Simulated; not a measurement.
# YSi2, r2SCAN: a self-consistent calculation at fixed positions

Program: an electronic-structure code (development build), plane waves with its own PAW datasets. The system is an isolated atom, molecule or cluster in a periodic box.

## Input

Lengths are in Å, energies in eV and positions fractional. Keys for the starting density, mixing and convergence are left out.

```yaml
crystal:
  lattice:
    - [10.211292, 0.0, 0.0]
    - [0.0, 11.759556, 0.0]
    - [0.0, 0.0, 13.250371]
  atoms:
    - { symbol: "Y", position: [0.502126767, 0.497696023, 0.496909939], spin: 0.333 }
    - { symbol: Si, position: [0.417250555, 0.383420125, 0.319900147], spin: 0.333 }
    - { symbol: Si, position: [0.582749445, 0.616579875, 0.680099853], spin: 0.333 }
kpoints:
  mp_grid: { grid: [1, 1, 1], shift: [0.0, 0.0, 0.0] }
magnetization:
  spin_polarized: true
scf:
  occupations: { method: fermi_dirac }
hamiltonian:
  pseudopotentials: { kind: paw }
  xc: r2scan
basis:
  ecutwfc: 500
```

## Result

- Free energy: -5129.0573 eV per cell, -1709.6858 eV per atom (its zero depends on the PAW datasets)
- Energy extrapolated to zero smearing: -5129.0513 eV per cell
- Valence electrons: 19
- k-points at the start of the run: 1
- Spin: collinear
- Total spin moment of the cell: about 1.0 μB

Electrons near each atom are the smooth valence density's integral over a sphere (radii in Å: Y 1.40, Si 1.40). The spheres may overlap, only waves up to 11 Å⁻¹ are summed, and the values aren't ionic charges. The spin moments are the program's own, from other spheres that don't overlap.

| Atom | Electrons | Spin moment, μB |
|---|---|---|
| Y 1 | 8.73 | 0.28 |
| Si 2 | 2.75 | -1.05 |
| Si 3 | 2.73 | 1.12 |

Long-wave Fourier components of the smooth valence density, as its integral over the cell times exp(-iG·r), in electrons:

| h k l | d, Å | Re | Im |
|---|---|---|---|
| 0 0 1 | 13.250 | -13.5 | -0.20 |
| 0 1 0 | 11.760 | -15.7 | -0.15 |
| 1 0 0 | 10.211 | -16.2 | 0.12 |
| 0 1 1 | 8.795 | 7.52 | 0.32 |
| 0 1 -1 | 8.795 | 16.1 | -0.05 |
| 1 0 1 | 8.088 | 8.82 | 0.06 |
| 1 0 -1 | 8.088 | 14.9 | -0.31 |
| 1 1 0 | 7.710 | 11.4 | 0.02 |
| 1 -1 0 | 7.710 | 15.7 | -0.26 |
| 1 1 1 | 6.664 | -4.27 | -0.18 |
| 1 1 -1 | 6.664 | -15.1 | 0.16 |
| 1 -1 1 | 6.664 | -12.7 | 0.06 |
| 1 -1 -1 | 6.664 | -10.2 | 0.42 |
| 0 0 2 | 6.625 | 4.89 | 0.34 |

This state isn't known to be the ground state.
